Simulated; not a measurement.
# KSi2Rh2, r2SCAN: a self-consistent calculation at fixed positions

Program: an electronic-structure code (development build), plane waves with its own PAW datasets. The cell is a known structure type with other elements put in, then strained and with its atoms displaced. It was generated, and needn't be a real material.

## Input

Lengths are in Å, energies in eV and positions fractional. Keys for the starting density, mixing and convergence are left out.

```yaml
crystal:
  lattice:
    - [0.141988, 4.046487, 0.083227]
    - [4.272558, 0.141988, -0.083925]
    - [2.31054, 1.991829, -5.136941]
  atoms:
    - { symbol: K, position: [0.974283, 0.963694, 0.00193] }
    - { symbol: Si, position: [0.398937, 0.350996, 0.260235] }
    - { symbol: Si, position: [0.700971, 0.599868, 0.734583] }
    - { symbol: Rh, position: [0.741771, 0.284273, 0.486443] }
    - { symbol: Rh, position: [0.293841, 0.715458, 0.490487] }
kpoints:
  mp_grid: { grid: [5, 5, 4], shift: [0.0, 0.5, 0.5] }
magnetization:
  spin_polarized: false
scf:
  occupations: { method: fermi_dirac }
  lower_state_search: "off"
hamiltonian:
  pseudopotentials: { kind: paw }
  xc: r2scan
basis:
  ecutwfc: 500
```

## Result

- Free energy: -15652.7379 eV per cell, -3130.5476 eV per atom (its zero depends on the PAW datasets)
- Energy extrapolated to zero smearing: -15652.7064 eV per cell
- Valence electrons: 51
- k-points at the start of the run: 50
- Spin: not polarised

Electrons near each atom are the smooth valence density's integral over a sphere (radii in Å: K 1.40, Si 1.40, Rh 1.40). The spheres may overlap, only waves up to 11 Å⁻¹ are summed, and the values aren't ionic charges.

| Atom | Electrons |
|---|---|
| K 1 | 8.00 |
| Si 2 | 3.80 |
| Si 3 | 3.62 |
| Rh 4 | 16.61 |
| Rh 5 | 16.56 |

Long-wave Fourier components of the smooth valence density, as its integral over the cell times exp(-iG·r), in electrons:

| h k l | d, Å | Re | Im |
|---|---|---|---|
| 0 0 1 | 5.130 | -22.0 | -2.18 |
| 0 1 1 | 3.996 | 8.90 | 1.32 |
| 0 1 0 | 3.879 | -2.12 | 0.97 |
| 1 0 0 | 3.812 | -0.07 | 2.08 |
| 1 0 1 | 3.703 | 7.83 | 1.48 |
| 1 1 1 | 3.038 | -14.8 | 2.35 |
| 1 -1 0 | 2.834 | -12.5 | 0.93 |
| 0 1 2 | 2.724 | 2.07 | 0.63 |
| 1 0 -1 | 2.666 | 8.37 | -0.16 |
| 1 1 0 | 2.617 | 22.6 | -0.37 |
| 0 1 -1 | 2.615 | 9.55 | 0.86 |
| 1 1 2 | 2.612 | 22.8 | 2.23 |
| 0 0 2 | 2.565 | 21.3 | 2.53 |
| 1 0 2 | 2.556 | 1.57 | 0.22 |

This state isn't known to be the ground state.
